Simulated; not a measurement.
# Y4B8Ru11, r2SCAN: a self-consistent calculation at fixed positions

Program: an electronic-structure code (development build), plane waves with its own PAW datasets. The cell is a crystal's, with a point defect. It was generated, and needn't be a real material.

## Input

Lengths are in Å, energies in eV and positions fractional. Keys for the starting density, mixing and convergence are left out.

```yaml
crystal:
  lattice:
    - [5.345367, 0.051478, -6.055775]
    - [-2.613156, 4.645391, 0.013527]
    - [5.363167, 0.096272, 6.071885]
  atoms:
    - { symbol: "Y", position: [0.999454, 0.992227, 0.004518] }
    - { symbol: "Y", position: [0.495988, 0.99393, 0.497667] }
    - { symbol: "Y", position: [0.241829, 0.994826, 0.752634] }
    - { symbol: "Y", position: [0.755543, 0.001818, 0.252444] }
    - { symbol: B, position: [0.178637, 0.689535, 0.172681] }
    - { symbol: B, position: [0.658973, 0.666633, 0.67474] }
    - { symbol: B, position: [0.420308, 0.677822, 0.916976] }
    - { symbol: B, position: [0.91779, 0.681407, 0.422482] }
    - { symbol: B, position: [0.338224, 0.330077, 0.331325] }
    - { symbol: B, position: [0.08007, 0.338726, 0.587204] }
    - { symbol: B, position: [0.83833, 0.340011, 0.837969] }
    - { symbol: B, position: [0.579801, 0.337678, 0.084495] }
    - { symbol: Ru, position: [0.120076, 0.991465, 0.366191] }
    - { symbol: Ru, position: [0.621842, 0.99476, 0.864299] }
    - { symbol: Ru, position: [0.374402, 0.01952, 0.119298] }
    - { symbol: Ru, position: [0.124537, 0.498137, 0.374207] }
    - { symbol: Ru, position: [0.621364, 0.492488, 0.877061] }
    - { symbol: Ru, position: [0.376877, 0.491687, 0.126138] }
    - { symbol: Ru, position: [0.868314, 0.4887, 0.617578] }
    - { symbol: Ru, position: [0.364725, 0.487091, 0.615916] }
    - { symbol: Ru, position: [0.129597, 0.495295, 0.873214] }
    - { symbol: Ru, position: [0.890863, 0.500094, 0.125066] }
    - { symbol: Ru, position: [0.623996, 0.498768, 0.375758] }
kpoints:
  mp_grid: { grid: [3, 4, 3], shift: [0.5, 0.5, 0.5] }
magnetization:
  spin_polarized: false
scf:
  occupations: { method: fermi_dirac }
  lower_state_search: "off"
hamiltonian:
  pseudopotentials: { kind: paw }
  xc: r2scan
basis:
  ecutwfc: 500
```

## Result

- Free energy: -81497.9682 eV per cell, -3543.3899 eV per atom (its zero depends on the PAW datasets)
- Energy extrapolated to zero smearing: -81497.7479 eV per cell
- Valence electrons: 244
- k-points at the start of the run: 18
- Spin: not polarised

Electrons near each atom are the smooth valence density's integral over a sphere (radii in Å: Y 1.40, B 1.15, Ru 1.40). The spheres may overlap, only waves up to 11 Å⁻¹ are summed, and the values aren't ionic charges.

| Atom | Electrons |
|---|---|
| Y 1 | 9.00 |
| Y 2 | 8.96 |
| Y 3 | 8.98 |
| Y 4 | 8.96 |
| B 5 | 3.26 |
| B 6 | 3.07 |
| B 7 | 3.17 |
| B 8 | 3.02 |
| B 9 | 3.34 |
| B 10 | 3.08 |
| B 11 | 3.05 |
| B 12 | 3.28 |
| Ru 13 | 15.72 |
| Ru 14 | 15.65 |
| Ru 15 | 15.78 |
| Ru 16 | 15.66 |
| Ru 17 | 15.67 |
| Ru 18 | 15.74 |
| Ru 19 | 15.54 |
| Ru 20 | 15.63 |
| Ru 21 | 15.57 |
| Ru 22 | 15.60 |
| Ru 23 | 15.59 |

Long-wave Fourier components of the smooth valence density, as the integral over the cell of the density times exp(-iG·r), in electrons:

| h k l | d, Å | Re | Im |
|---|---|---|---|
| 0 0 1 | 7.455 | 9.59 | -11.4 |
| 1 0 0 | 7.410 | -9.14 | -12.3 |
| 1 0 -1 | 6.064 | 0.85 | 13.8 |
| 1 -1 0 | 4.887 | -7.69 | -10.0 |
| 0 1 -1 | 4.870 | 10.2 | 7.53 |
| 1 0 1 | 4.703 | -16.5 | -3.53 |
| 0 1 0 | 4.681 | -41.5 | -3.07 |
| 1 -1 1 | 4.593 | -16.2 | -3.96 |
| 0 0 2 | 3.727 | 0.03 | 11.6 |
| 1 0 -2 | 3.722 | 7.49 | -6.55 |
| 1 -1 -1 | 3.719 | 3.22 | 11.2 |
| 2 0 -1 | 3.706 | -7.09 | 10.9 |
| 2 0 0 | 3.705 | 1.67 | -11.2 |
| 1 1 -1 | 3.692 | -2.62 | 12.1 |

This state isn't known to be the ground state.
